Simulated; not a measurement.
# Ge2Ru2Yb, r2SCAN +U with spin-orbit coupling: a self-consistent calculation at fixed positions

Program: an electronic-structure code (development build), plane waves with its own PAW datasets. The cell is strained, with displaced atoms. It was generated, and needn't be a real material.

## Input

Lengths are in Å, energies in eV and positions fractional. Keys for the starting density, mixing and convergence are left out.

```yaml
crystal:
  lattice:
    - [-0.019575, 4.309788, 0.116308]
    - [4.384546, -0.019575, 0.045117]
    - [2.130085, 2.010023, -4.779284]
  atoms:
    - { symbol: Ge, position: [0.365001, 0.374472, 0.260908] }
    - { symbol: Ge, position: [0.617983, 0.623205, 0.751534] }
    - { symbol: Ru, position: [0.758909, 0.250641, 0.492021] }
    - { symbol: Ru, position: [0.243864, 0.755004, 0.489715] }
    - { symbol: Yb, position: [0.001064, 0.998537, 0.991934] }
kpoints:
  mp_grid: { grid: [5, 5, 4], shift: [0.0, 0.5, 0.0] }
magnetization:
  noncollinear: true
  spin_orbit: true
scf:
  occupations: { method: gaussian, width: 0.0112 }
hamiltonian:
  pseudopotentials: { kind: paw_fr }
  xc: r2scan
  hubbard:
    projectors: all-electron-ortho-atomic
    sites: [{ species: Ru, l: d, u_eff: 4.72 }]
basis:
  ecutwfc: 500
```

## Result

- Free energy: -34145.2194 eV per cell, -6829.0439 eV per atom (its zero depends on the PAW datasets)
- Energy extrapolated to zero smearing: -34145.2191 eV per cell
- Valence electrons: 84
- k-points at the start of the run: 51
- Spin: spinor wavefunctions, with every site's spin moment under 0.01 μB

Electrons near each atom are the smooth valence density's integral over a sphere (radii in Å: Ge 1.40, Ru 1.40, Yb 1.40). The spheres may overlap, only waves up to 11 Å⁻¹ are summed, and the values aren't ionic charges.

| Atom | Electrons |
|---|---|
| Ge 1 | 13.42 |
| Ge 2 | 13.27 |
| Ru 3 | 15.39 |
| Ru 4 | 15.38 |
| Yb 5 | 21.90 |

Eigenvalues of the Hubbard occupation matrices (spin and orbital together):

- Ru 3 4d: 0.60 0.60 0.78 0.78 0.79 0.79 0.83 0.83 0.85 0.85
- Ru 4 4d: 0.60 0.60 0.77 0.77 0.80 0.80 0.83 0.83 0.85 0.85

Long-wave Fourier components of the smooth valence density, as its integral over the cell times exp(-iG·r), in electrons:

| h k l | d, Å | Re | Im |
|---|---|---|---|
| 0 0 1 | 4.854 | -6.89 | -0.46 |
| 0 1 0 | 4.028 | 3.43 | 0.06 |
| 1 0 0 | 4.018 | 4.48 | -0.96 |
| 0 1 1 | 3.963 | 3.49 | 1.60 |
| 1 0 1 | 3.857 | 2.12 | 0.53 |
| 1 -1 0 | 3.087 | 16.3 | 0.47 |
| 1 1 1 | 3.056 | 16.2 | 0.69 |
| 1 0 -1 | 2.658 | 27.6 | 0.39 |
| 1 1 0 | 2.652 | 32.3 | -0.41 |
| 1 -1 -1 | 2.634 | 31.3 | -1.89 |
| 0 1 -1 | 2.631 | 27.6 | 0.00 |
| 0 1 2 | 2.577 | 27.9 | 0.71 |
| 1 -1 1 | 2.576 | 31.1 | 1.60 |
| 1 1 2 | 2.526 | 29.8 | 2.95 |

A later search on this cell and these settings reached a lower state, so the state above isn't the ground state.
